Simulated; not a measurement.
# As4Er2Ni8, PBE: a self-consistent calculation at fixed positions

Program: an electronic-structure code (development build), plane waves with its own PAW datasets. The cell is strained, with displaced atoms. It was generated, and needn't be a real material.

## Input

Lengths are in Å, energies in eV and positions fractional. Keys for the starting density, mixing and convergence are left out.

```yaml
crystal:
  lattice:
    - [7.289587, 0.057324, 0.031712]
    - [0.057324, 7.119181, -0.08612]
    - [0.016512, -0.04484, 3.87817]
  atoms:
    - { symbol: As, position: [0.216531, 0.783495, 0.03273] }
    - { symbol: As, position: [0.725985, 0.704488, 0.544063] }
    - { symbol: As, position: [0.777831, 0.2369, 0.886775] }
    - { symbol: As, position: [0.270103, 0.285353, 0.556097] }
    - { symbol: Er, position: [0.987121, 0.980512, 0.532919] }
    - { symbol: Er, position: [0.503007, 0.512578, 0.962936] }
    - { symbol: Ni, position: [0.325066, 0.085831, 0.020209] }
    - { symbol: Ni, position: [0.388278, 0.830038, 0.535684] }
    - { symbol: Ni, position: [0.639256, 0.945076, 0.994289] }
    - { symbol: Ni, position: [0.576479, 0.149585, 0.515545] }
    - { symbol: Ni, position: [0.830781, 0.386414, 0.522727] }
    - { symbol: Ni, position: [0.913145, 0.654303, 0.988606] }
    - { symbol: Ni, position: [0.133412, 0.628539, 0.501469] }
    - { symbol: Ni, position: [0.059505, 0.36108, 0.983173] }
kpoints:
  mp_grid: { grid: [3, 3, 5], shift: [0.0, 0.0, 0.0] }
magnetization:
  spin_polarized: false
scf:
  occupations: { method: fermi_dirac }
  lower_state_search: "off"
hamiltonian:
  pseudopotentials: { kind: paw }
  xc: pbe
basis:
  ecutwfc: 420
```

## Result

- Free energy: -90318.5069 eV per cell, -6451.3219 eV per atom (its zero depends on the PAW datasets)
- Energy extrapolated to zero smearing: -90317.8479 eV per cell
- Valence electrons: 248
- k-points at the start of the run: 23
- Spin: not polarised

Electrons near each atom are the smooth valence density's integral over a sphere (radii in Å: As 1.40, Er 1.40, Ni 1.38). The spheres may overlap, only waves up to 11 Å⁻¹ are summed, and the values aren't ionic charges.

| Atom | Electrons |
|---|---|
| As 1 | 14.70 |
| As 2 | 14.44 |
| As 3 | 15.54 |
| As 4 | 14.32 |
| Er 5 | 20.20 |
| Er 6 | 20.14 |
| Ni 7 | 17.82 |
| Ni 8 | 17.87 |
| Ni 9 | 17.71 |
| Ni 10 | 17.96 |
| Ni 11 | 18.67 |
| Ni 12 | 18.01 |
| Ni 13 | 17.96 |
| Ni 14 | 17.91 |

Long-wave Fourier components of the smooth valence density, as its integral over the cell times exp(-iG·r), in electrons:

| h k l | d, Å | Re | Im |
|---|---|---|---|
| 1 0 0 | 7.289 | 4.73 | 1.68 |
| 0 1 0 | 7.117 | 0.68 | 3.90 |
| 1 1 0 | 5.133 | -12.7 | -1.37 |
| 1 -1 0 | 5.052 | -33.0 | -10.3 |
| 0 0 1 | 3.877 | -1.71 | 28.3 |
| 2 0 0 | 3.644 | -2.22 | 1.53 |
| 0 2 0 | 3.558 | -9.51 | -1.70 |
| 0 1 -1 | 3.439 | -16.7 | 1.95 |
| 1 0 1 | 3.436 | -18.5 | -2.63 |
| 1 0 -1 | 3.410 | 3.76 | -1.86 |
| 0 1 1 | 3.371 | -0.16 | -5.86 |
| 2 1 0 | 3.265 | -2.84 | 3.04 |
| 2 -1 0 | 3.223 | -7.64 | -4.90 |
| 1 2 0 | 3.218 | -7.27 | 15.9 |

This state isn't known to be the ground state.
